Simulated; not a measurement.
# Mn2Ca2Ge2, PBE: a self-consistent calculation at fixed positions

Program: an electronic-structure code (development build), plane waves with its own PAW datasets. The cell is strained, with displaced atoms. It was generated, and needn't be a real material.

## Input

Lengths are in Å, energies in eV and positions fractional. Keys for the starting density, mixing and convergence are left out.

```yaml
crystal:
  lattice:
    - [4.403255, -0.003013, 0.048606]
    - [-0.003013, 4.222505, 0.079367]
    - [0.083538, 0.136406, 7.119746]
  atoms:
    - { symbol: Mn, position: [0.991761, 0.103572, 0.99689] }
    - { symbol: Mn, position: [0.55715, 0.443094, 0.937477] }
    - { symbol: Ca, position: [0.483084, 0.061401, 0.666799] }
    - { symbol: Ca, position: [0.014718, 0.546498, 0.339081] }
    - { symbol: Ge, position: [0.493911, 0.976798, 0.245946] }
    - { symbol: Ge, position: [0.979869, 0.453121, 0.802467] }
kpoints:
  mp_grid: { grid: [4, 4, 3], shift: [0.0, 0.0, 0.5] }
magnetization:
  spin_polarized: false
scf:
  occupations: { method: fermi_dirac }
  lower_state_search: "off"
hamiltonian:
  pseudopotentials: { kind: paw }
  xc: pbe
basis:
  ecutwfc: 420
```

## Result

- Free energy: -20018.7334 eV per cell, -3336.4556 eV per atom (its zero depends on the PAW datasets)
- Energy extrapolated to zero smearing: -20018.5990 eV per cell
- Valence electrons: 78
- k-points at the start of the run: 26
- Spin: not polarised

Electrons near each atom are the smooth valence density's integral over a sphere (radii in Å: Mn 1.40, Ca 1.40, Ge 1.40). The spheres may overlap, only waves up to 11 Å⁻¹ are summed, and the values aren't ionic charges.

| Atom | Electrons |
|---|---|
| Mn 1 | 14.76 |
| Mn 2 | 14.70 |
| Ca 3 | 8.57 |
| Ca 4 | 8.45 |
| Ge 5 | 12.83 |
| Ge 6 | 13.84 |

Long-wave Fourier components of the smooth valence density, as the integral over the cell of the density times exp(-iG·r), in electrons:

| h k l | d, Å | Re | Im |
|---|---|---|---|
| 0 0 1 | 7.115 | 22.5 | 5.09 |
| 1 0 0 | 4.402 | 0.64 | 4.66 |
| 0 1 0 | 4.220 | -1.58 | -14.2 |
| 1 0 1 | 3.782 | 1.41 | 11.4 |
| 1 0 -1 | 3.706 | 7.86 | -0.19 |
| 0 1 1 | 3.692 | 6.43 | -25.6 |
| 0 1 -1 | 3.571 | -13.5 | 2.22 |
| 0 0 2 | 3.557 | -5.69 | 14.8 |
| 1 -1 0 | 3.050 | -14.0 | -1.23 |
| 1 1 0 | 3.043 | -10.1 | -8.15 |
| 1 1 1 | 2.843 | 22.2 | -3.98 |
| 1 -1 -1 | 2.815 | 13.1 | -1.22 |
| 1 0 2 | 2.798 | 2.27 | 12.1 |
| 1 -1 1 | 2.791 | 19.5 | 6.61 |

This state isn't known to be the ground state. Spin polarisation was switched off, and a magnetic state may lie much lower.
